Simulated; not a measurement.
# I2Ba2H2, PBE with spin-orbit coupling: a self-consistent calculation at fixed positions

Program: an electronic-structure code (development build), plane waves with its own PAW datasets. The cell matches entry 1534963 of the Crystallography Open Database, at 1.050 times its volume per atom.

## Input

Lengths are in Å, energies in eV and positions fractional. Keys for the starting density, mixing and convergence are left out.

```yaml
crystal:
  lattice:
    - [4.792628, 0.0, 0.0]
    - [0.0, 4.792628, 0.0]
    - [0.0, 0.0, 7.877958]
  atoms:
    - { symbol: I, position: [0.25, 0.25, 0.6578] }
    - { symbol: I, position: [0.75, 0.75, 0.3422] }
    - { symbol: Ba, position: [0.25, 0.25, 0.1767] }
    - { symbol: Ba, position: [0.75, 0.75, 0.8233] }
    - { symbol: H, position: [0.75, 0.25, 0.0] }
    - { symbol: H, position: [0.25, 0.75, 0.0] }
kpoints:
  mp_grid: { grid: [4, 4, 3], shift: [0.0, 0.0, 0.5] }
magnetization:
  noncollinear: true
  spin_orbit: true
scf:
  occupations: { method: fermi_dirac }
hamiltonian:
  pseudopotentials: { kind: paw_fr }
  xc: pbe
basis:
  ecutwfc: 420
```

## Result

- Free energy: -26979.6432 eV per cell, -4496.6072 eV per atom (its zero depends on the PAW datasets)
- Energy extrapolated to zero smearing: -26979.6432 eV per cell
- Valence electrons: 56
- k-points at the start of the run: 12
- Spin: spinor wavefunctions, with every site's spin moment under 0.01 μB

Electrons near each atom are the smooth valence density's integral over a sphere (radii in Å: I 1.40, Ba 1.40, H 0.66). The spheres may overlap, only waves up to 11 Å⁻¹ are summed, and the values aren't ionic charges.

| Atom | Electrons |
|---|---|
| I 1 | 15.14 |
| I 2 | 15.14 |
| Ba 3 | 7.32 |
| Ba 4 | 7.32 |
| H 5 | 0.62 |
| H 6 | 0.62 |

Long-wave Fourier components of the smooth valence density, as its integral over the cell times exp(-iG·r), in electrons:

| h k l | d, Å | Re | Im |
|---|---|---|---|
| 0 0 1 | 7.878 | -7.74 | 0.00 |
| 0 1 1 | 4.095 | 11.7 | 0.00 |
| 0 1 -1 | 4.095 | -11.7 | 0.00 |
| 1 0 1 | 4.095 | 11.7 | 0.00 |
| 1 0 -1 | 4.095 | -11.7 | 0.00 |
| 0 0 2 | 3.939 | -14.1 | 0.00 |
| 1 1 0 | 3.389 | -28.9 | 0.00 |
| 1 -1 0 | 3.389 | 28.9 | 0.00 |
| 1 1 1 | 3.113 | 9.89 | 0.00 |
| 1 1 -1 | 3.113 | 9.89 | 0.00 |
| 1 -1 1 | 3.113 | -9.89 | 0.00 |
| 1 -1 -1 | 3.113 | -9.89 | 0.00 |
| 0 1 2 | 3.043 | -24.4 | 0.00 |
| 0 1 -2 | 3.043 | 24.4 | 0.00 |

This state isn't known to be the ground state.
